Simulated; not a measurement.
# Y2Ga3Mg3, r2SCAN: a self-consistent calculation at fixed positions

Program: an electronic-structure code (development build), plane waves with its own PAW datasets. The cell is a crystal's, with a point defect. It was generated, and needn't be a real material.

## Input

Lengths are in Å, energies in eV and positions fractional. Keys for the starting density, mixing and convergence are left out.

```yaml
crystal:
  lattice:
    - [3.660141, 6.37681, -0.171934]
    - [-3.913101, 6.522857, -0.307792]
    - [0.08262, -0.168436, 4.335543]
  atoms:
    - { symbol: "Y", position: [0.587843, 0.409474, 0.495539] }
    - { symbol: "Y", position: [0.425545, 0.002239, 0.503265] }
    - { symbol: Ga, position: [0.322394, 0.350451, 0.01293] }
    - { symbol: Ga, position: [0.67627, 0.664223, 0.018241] }
    - { symbol: Ga, position: [0.011666, 0.00145, 0.489446] }
    - { symbol: Mg, position: [0.255474, 0.744199, 0.008763] }
    - { symbol: Mg, position: [0.759831, 0.002933, 0.993274] }
    - { symbol: Mg, position: [0.003361, 0.246048, 0.982667] }
kpoints:
  mp_grid: { grid: [3, 3, 4], shift: [0.0, 0.0, 0.0] }
magnetization:
  spin_polarized: false
scf:
  occupations: { method: fermi_dirac }
  lower_state_search: "off"
hamiltonian:
  pseudopotentials: { kind: paw }
  xc: r2scan
basis:
  ecutwfc: 500
```

## Result

- Free energy: -24870.9639 eV per cell, -3108.8705 eV per atom (its zero depends on the PAW datasets)
- Energy extrapolated to zero smearing: -24870.8556 eV per cell
- Valence electrons: 91
- k-points at the start of the run: 19
- Spin: not polarised

Electrons near each atom are the smooth valence density's integral over a sphere (radii in Å: Y 1.40, Ga 1.40, Mg 1.40). The spheres may overlap, only waves up to 11 Å⁻¹ are summed, and the values aren't ionic charges.

| Atom | Electrons |
|---|---|
| Y 1 | 8.77 |
| Y 2 | 8.75 |
| Ga 3 | 11.96 |
| Ga 4 | 11.93 |
| Ga 5 | 12.05 |
| Mg 6 | 8.89 |
| Mg 7 | 8.91 |
| Mg 8 | 8.90 |

Long-wave Fourier components of the smooth valence density, as its integral over the cell times exp(-iG·r), in electrons:

| h k l | d, Å | Re | Im |
|---|---|---|---|
| 0 1 0 | 6.629 | 9.11 | -4.69 |
| 1 1 0 | 6.432 | 10.5 | -4.25 |
| 1 0 0 | 6.419 | -5.08 | -0.46 |
| 0 0 1 | 4.324 | 20.4 | -2.10 |
| 1 2 0 | 3.791 | 12.0 | 6.08 |
| 1 -1 0 | 3.783 | 20.4 | 7.52 |
| 0 1 -1 | 3.742 | -16.2 | 2.91 |
| 1 1 -1 | 3.720 | -12.7 | 4.35 |
| 2 1 0 | 3.673 | 20.4 | -8.25 |
| 1 0 -1 | 3.599 | 0.10 | -1.07 |
| 1 0 1 | 3.574 | -0.62 | 1.18 |
| 0 1 1 | 3.512 | -12.6 | 4.74 |
| 1 1 1 | 3.470 | -11.6 | 3.36 |
| 0 2 0 | 3.314 | 2.96 | 4.30 |

This state isn't known to be the ground state.
